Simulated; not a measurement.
# CrS2Li, a composed functional: a self-consistent calculation at fixed positions

Program: an electronic-structure code (development build), plane waves with its own PAW datasets. The cell is a slab in vacuum. It was generated, and needn't be a real material.

## Input

Lengths are in Å, energies in eV and positions fractional. Keys for the starting density, mixing and convergence are left out.

```yaml
crystal:
  lattice:
    - [3.369489, 0.0, 0.0]
    - [0.248219, -6.158782, 0.0]
    - [0.0, 0.0, 14.145573]
  atoms:
    - { symbol: Cr, position: [0.660906, 0.99644, 0.143855] }
    - { symbol: S, position: [0.579294, 0.279878, 0.047498] }
    - { symbol: S, position: [0.159474, 0.768934, 0.109541] }
    - { symbol: Li, position: [0.626456, 0.465099, 0.172955] }
kpoints:
  mp_grid: { grid: [5, 3, 1], shift: [0.0, 0.0, 0.0] }
magnetization:
  spin_polarized: false
scf:
  occupations: { method: cold, width: 0.0183 }
  lower_state_search: "off"
hamiltonian:
  pseudopotentials: { kind: paw }
  xc: { exchange: rpw86, correlation: vwn5 }
basis:
  ecutwfc: 420
```

## Result

- Free energy: -5502.7358 eV per cell, -1375.6839 eV per atom (its zero depends on the PAW datasets)
- Energy extrapolated to zero smearing: -5502.7354 eV per cell
- Valence electrons: 29
- k-points at the start of the run: 8
- Spin: not polarised

Electrons near each atom are the smooth valence density's integral over a sphere (radii in Å: Cr 1.40, S 1.32, Li 1.40). The spheres may overlap, only waves up to 11 Å⁻¹ are summed, and the values aren't ionic charges.

| Atom | Electrons |
|---|---|
| Cr 1 | 13.42 |
| S 2 | 5.25 |
| S 3 | 5.42 |
| Li 4 | 2.84 |

Long-wave Fourier components of the smooth valence density, as the integral over the cell of the density times exp(-iG·r), in electrons:

| h k l | d, Å | Re | Im |
|---|---|---|---|
| 0 0 1 | 14.146 | 19.9 | -18.6 |
| 0 0 2 | 7.073 | 0.96 | -22.6 |
| 0 1 0 | 6.159 | 9.80 | -0.24 |
| 0 1 1 | 5.647 | 7.40 | -8.61 |
| 0 1 -1 | 5.647 | 4.64 | 6.77 |
| 0 0 3 | 4.715 | -12.2 | -11.9 |
| 0 1 2 | 4.645 | -0.45 | -11.8 |
| 0 1 -2 | 4.645 | -3.74 | 6.94 |
| 0 1 3 | 3.744 | -7.66 | -8.04 |
| 0 1 -3 | 3.744 | -8.63 | 0.78 |
| 0 0 4 | 3.536 | -12.0 | 2.19 |
| 1 0 0 | 3.367 | -7.75 | 8.69 |
| 1 0 1 | 3.275 | 1.36 | 10.3 |
| 1 0 -1 | 3.275 | -11.7 | 0.20 |

This state isn't known to be the ground state. Spin polarisation was switched off, and a magnetic state may lie much lower.
